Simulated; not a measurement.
# Ru2TbGe2, PBE: a self-consistent calculation at fixed positions

Program: an electronic-structure code (development build), plane waves with its own PAW datasets. The cell is strained, with displaced atoms. It was generated, and needn't be a real material.

## Input

Lengths are in Å, energies in eV and positions fractional. Keys for the starting density, mixing and convergence are left out.

```yaml
crystal:
  lattice:
    - [0.001254, 4.2767, -0.00419]
    - [4.29763, 0.001254, 0.008711]
    - [2.139248, 2.143879, -4.888094]
  atoms:
    - { symbol: Ru, position: [0.738209, 0.258752, 0.518246] }
    - { symbol: Ru, position: [0.271182, 0.77335, 0.480198] }
    - { symbol: Tb, position: [0.006316, 0.995004, 0.990815] }
    - { symbol: Ge, position: [0.37156, 0.374068, 0.249196] }
    - { symbol: Ge, position: [0.63488, 0.63944, 0.72969] }
kpoints:
  mp_grid: { grid: [5, 5, 4], shift: [0.0, 0.0, 0.0] }
magnetization:
  spin_polarized: false
scf:
  occupations: { method: fermi_dirac }
  lower_state_search: "off"
hamiltonian:
  pseudopotentials: { kind: paw }
  xc: pbe
basis:
  ecutwfc: 420
```

## Result

- Free energy: -30288.8500 eV per cell, -6057.7700 eV per atom (its zero depends on the PAW datasets)
- Energy extrapolated to zero smearing: -30288.4001 eV per cell
- Valence electrons: 79
- k-points at the start of the run: 51
- Spin: not polarised

Electrons near each atom are the smooth valence density's integral over a sphere (radii in Å: Ru 1.40, Tb 1.40, Ge 1.40). The spheres may overlap, only waves up to 11 Å⁻¹ are summed, and the values aren't ionic charges.

| Atom | Electrons |
|---|---|
| Ru 1 | 15.34 |
| Ru 2 | 15.35 |
| Tb 3 | 16.78 |
| Ge 4 | 13.43 |
| Ge 5 | 13.56 |

Long-wave Fourier components of the smooth valence density, as its integral over the cell times exp(-iG·r), in electrons:

| h k l | d, Å | Re | Im |
|---|---|---|---|
| 0 0 1 | 4.890 | -12.3 | 0.67 |
| 0 1 0 | 3.941 | 0.12 | 0.96 |
| 0 1 1 | 3.929 | 0.15 | 0.71 |
| 1 0 1 | 3.921 | -1.85 | -0.44 |
| 1 0 0 | 3.916 | -3.58 | -0.17 |
| 1 1 1 | 3.032 | 11.8 | 3.13 |
| 1 -1 0 | 3.030 | 11.7 | -1.81 |
| 0 1 -1 | 2.603 | 21.3 | -1.47 |
| 1 0 2 | 2.595 | 25.9 | 2.24 |
| 0 1 2 | 2.592 | 20.3 | 3.01 |
| 1 0 -1 | 2.590 | 27.6 | -2.31 |
| 1 -1 1 | 2.581 | 25.5 | 1.02 |
| 1 1 0 | 2.579 | 24.8 | -2.13 |
| 1 1 2 | 2.575 | 25.9 | -0.94 |

This state isn't known to be the ground state.
